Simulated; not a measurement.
# Ni2Te2, PBE: a self-consistent calculation at fixed positions

Program: an electronic-structure code (development build), plane waves with its own PAW datasets. The cell is a known structure type with other elements put in, at an estimated volume. It was generated, and needn't be a real material.

## Input

Lengths are in Å, energies in eV and positions fractional. Keys for the starting density, mixing and convergence are left out.

```yaml
crystal:
  lattice:
    - [5.69291117, 2.84645558, 2.84645558]
    - [2.84645558, 5.69291117, 2.84645558]
    - [2.84645558, 2.84645558, 5.69291117]
  atoms:
    - { symbol: Ni, position: [0.0, 0.0, 0.0], spin: 2.0 }
    - { symbol: Ni, position: [0.5, 0.5, 0.5], spin: 2.0 }
    - { symbol: Te, position: [0.25, 0.25, 0.25] }
    - { symbol: Te, position: [0.75, 0.75, 0.75] }
kpoints:
  mp_grid: { grid: [5, 5, 5], shift: [0.0, 0.0, 0.0] }
magnetization:
  spin_polarized: true
scf:
  occupations: { method: fermi_dirac }
hamiltonian:
  pseudopotentials: { kind: paw }
  xc: pbe
basis:
  ecutwfc: 420
```

## Result

- Free energy: -25638.8278 eV per cell, -6409.7070 eV per atom (its zero depends on the PAW datasets)
- Energy extrapolated to zero smearing: -25638.7626 eV per cell
- Valence electrons: 68
- k-points at the start of the run: 63 (the crystal's symmetry wasn't imposed)
- Spin: collinear
- Total spin moment of the cell: about 0.0 μB

Electrons near each atom are the smooth valence density's integral over a sphere (radii in Å: Ni 1.38, Te 1.40). The spheres may overlap, only waves up to 11 Å⁻¹ are summed, and the values aren't ionic charges. The spin moments are the program's own, from other spheres that don't overlap.

| Atom | Electrons | Spin moment, μB |
|---|---|---|
| Ni 1 | 17.22 | -0.44 |
| Ni 2 | 17.22 | 0.44 |
| Te 3 | 13.89 | 0.00 |
| Te 4 | 13.89 | 0.00 |

Long-wave Fourier components of the smooth valence density, as the integral over the cell of the density times exp(-iG·r), in electrons:

| h k l | d, Å | Re | Im |
|---|---|---|---|
| 0 1 1 | 3.287 | 8.16 | 0.00 |
| 1 0 1 | 3.287 | 8.16 | 0.00 |
| 1 1 0 | 3.287 | 8.16 | 0.00 |
| 2 2 2 | 3.287 | 8.17 | 0.00 |
| 1 2 1 | 2.846 | 44.2 | 0.00 |
| 1 1 2 | 2.846 | 44.2 | 0.00 |
| 2 1 1 | 2.846 | 44.2 | 0.00 |
| 0 1 -1 | 2.013 | 33.2 | 0.00 |
| 1 0 -1 | 2.013 | 33.2 | 0.00 |
| 1 -1 0 | 2.013 | 33.2 | 0.00 |
| 2 3 3 | 2.013 | 33.2 | 0.00 |
| 3 2 3 | 2.013 | 33.2 | 0.00 |
| 3 3 2 | 2.013 | 33.2 | 0.00 |
| 0 0 2 | 1.716 | 8.70 | 0.00 |

This state isn't known to be the ground state.
